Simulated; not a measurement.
# HoBaFe2B5, r2SCAN: a self-consistent calculation at fixed positions

Program: an electronic-structure code (development build), plane waves with its own PAW datasets. The cell is a known structure type with other elements put in, then strained and with its atoms displaced. It was generated, and needn't be a real material.

## Input

Lengths are in Å, energies in eV and positions fractional. Keys for the starting density, mixing and convergence are left out.

```yaml
crystal:
  lattice:
    - [3.925294, -0.026527, 0.000841]
    - [-0.026496, 3.915234, -0.00697]
    - [0.00162, -0.013444, 7.5357]
  atoms:
    - { symbol: Ho, position: [0.977221, 0.989169, 0.486084] }
    - { symbol: Ba, position: [0.97501, 0.989864, 0.008386] }
    - { symbol: Fe, position: [0.50813, 0.475858, 0.255204] }
    - { symbol: Fe, position: [0.509507, 0.50581, 0.739502] }
    - { symbol: B, position: [0.521364, 0.456175, 0.000784] }
    - { symbol: B, position: [0.506392, 0.988296, 0.328086] }
    - { symbol: B, position: [0.510081, 0.978923, 0.681726] }
    - { symbol: B, position: [0.006093, 0.484315, 0.318125] }
    - { symbol: B, position: [0.034416, 0.514983, 0.692105] }
kpoints:
  mp_grid: { grid: [5, 5, 3], shift: [0.0, 0.0, 0.0] }
magnetization:
  spin_polarized: false
scf:
  occupations: { method: fermi_dirac }
  lower_state_search: standard
hamiltonian:
  pseudopotentials: { kind: paw }
  xc: r2scan
basis:
  ecutwfc: 500
```

## Result

- Free energy: -27042.8619 eV per cell, -3004.7624 eV per atom (its zero depends on the PAW datasets)
- Energy extrapolated to zero smearing: -27042.6748 eV per cell
- Valence electrons: 78
- k-points at the start of the run: 38
- Spin: not polarised

Electrons near each atom are the smooth valence density's integral over a sphere (radii in Å: Ho 1.40, Ba 1.40, Fe 1.40, B 1.15). The spheres may overlap, only waves up to 11 Å⁻¹ are summed, and the values aren't ionic charges.

| Atom | Electrons |
|---|---|
| Ho 1 | 19.48 |
| Ba 2 | 7.58 |
| Fe 3 | 16.61 |
| Fe 4 | 16.64 |
| B 5 | 2.86 |
| B 6 | 2.85 |
| B 7 | 2.78 |
| B 8 | 2.83 |
| B 9 | 2.76 |

Long-wave Fourier components of the smooth valence density, as its integral over the cell times exp(-iG·r), in electrons:

| h k l | d, Å | Re | Im |
|---|---|---|---|
| 0 0 1 | 7.536 | -14.2 | -2.03 |
| 1 0 0 | 3.925 | -7.23 | 4.52 |
| 0 1 0 | 3.915 | -6.84 | -0.23 |
| 0 0 2 | 3.768 | -8.24 | 1.67 |
| 1 0 1 | 3.482 | -10.2 | -2.76 |
| 1 0 -1 | 3.481 | -11.0 | 0.31 |
| 0 1 -1 | 3.479 | -8.39 | 0.37 |
| 0 1 1 | 3.469 | -13.7 | -2.93 |
| 1 -1 0 | 2.791 | 33.8 | -0.98 |
| 1 1 0 | 2.753 | 33.4 | 3.70 |
| 0 1 -2 | 2.720 | 35.4 | -0.83 |
| 1 0 2 | 2.719 | 34.8 | 3.96 |
| 1 0 -2 | 2.718 | 35.4 | -1.36 |
| 0 1 2 | 2.710 | 35.7 | 4.44 |

This state isn't known to be the ground state.
